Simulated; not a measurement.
# NiCl2O2H4, PBE: a self-consistent calculation at fixed positions

Program: an electronic-structure code (development build), plane waves with its own PAW datasets. The cell is a known structure type with other elements put in, then strained and with its atoms displaced. It was generated, and needn't be a real material.

## Input

Lengths are in Å, energies in eV and positions fractional. Keys for the starting density, mixing and convergence are left out.

```yaml
crystal:
  lattice:
    - [3.701517, 4.321992, 0.011494]
    - [3.709096, -4.32842, -0.006667]
    - [0.482307, -0.00797, -3.631743]
  atoms:
    - { symbol: Ni, position: [0.998905, 0.000861, 0.009561] }
    - { symbol: Cl, position: [0.249309, 0.245549, 0.450947] }
    - { symbol: Cl, position: [0.763922, 0.767611, 0.569585] }
    - { symbol: O, position: [0.234706, 0.769236, 0.999668] }
    - { symbol: O, position: [0.763565, 0.245851, 0.998435] }
    - { symbol: H, position: [0.389266, 0.779535, 0.849899] }
    - { symbol: H, position: [0.22419, 0.602231, 0.135083] }
    - { symbol: H, position: [0.602725, 0.227131, 0.145014] }
    - { symbol: H, position: [0.780161, 0.39855, 0.856507] }
kpoints:
  mp_grid: { grid: [3, 3, 5], shift: [0.5, 0.5, 0.0] }
magnetization:
  spin_polarized: false
scf:
  occupations: { method: fermi_dirac }
  lower_state_search: "off"
hamiltonian:
  pseudopotentials: { kind: paw }
  xc: pbe
basis:
  ecutwfc: 420
```

## Result

- Free energy: -9198.9424 eV per cell, -1022.1047 eV per atom (its zero depends on the PAW datasets)
- Energy extrapolated to zero smearing: -9198.8294 eV per cell
- Valence electrons: 48
- k-points at the start of the run: 23
- Spin: not polarised

Electrons near each atom are the smooth valence density's integral over a sphere (radii in Å: Ni 1.38, Cl 1.28, O 0.95, H 0.66). The spheres may overlap, only waves up to 11 Å⁻¹ are summed, and the values aren't ionic charges.

| Atom | Electrons |
|---|---|
| Ni 1 | 17.21 |
| Cl 2 | 6.16 |
| Cl 3 | 6.18 |
| O 4 | 5.94 |
| O 5 | 5.97 |
| H 6 | 0.99 |
| H 7 | 0.90 |
| H 8 | 0.94 |
| H 9 | 1.06 |

Long-wave Fourier components of the smooth valence density, as its integral over the cell times exp(-iG·r), in electrons:

| h k l | d, Å | Re | Im |
|---|---|---|---|
| 0 1 0 | 5.603 | 16.9 | -0.18 |
| 1 0 0 | 5.596 | 16.9 | 0.06 |
| 1 -1 0 | 4.325 | 13.0 | -0.40 |
| 1 1 0 | 3.673 | 16.9 | 0.33 |
| 0 0 1 | 3.632 | 17.6 | -0.26 |
| 0 1 1 | 3.201 | 10.5 | -0.59 |
| 1 0 1 | 3.191 | 10.9 | -0.39 |
| 1 0 -1 | 2.920 | 16.2 | 0.91 |
| 0 1 -1 | 2.914 | 15.8 | 0.72 |
| 0 2 0 | 2.801 | -2.30 | 1.23 |
| 2 0 0 | 2.798 | -2.35 | 0.65 |
| 1 -1 -1 | 2.787 | -2.03 | 0.21 |
| 1 -1 1 | 2.776 | -2.09 | -0.80 |
| 1 1 1 | 2.771 | 28.4 | -1.84 |

This state isn't known to be the ground state.
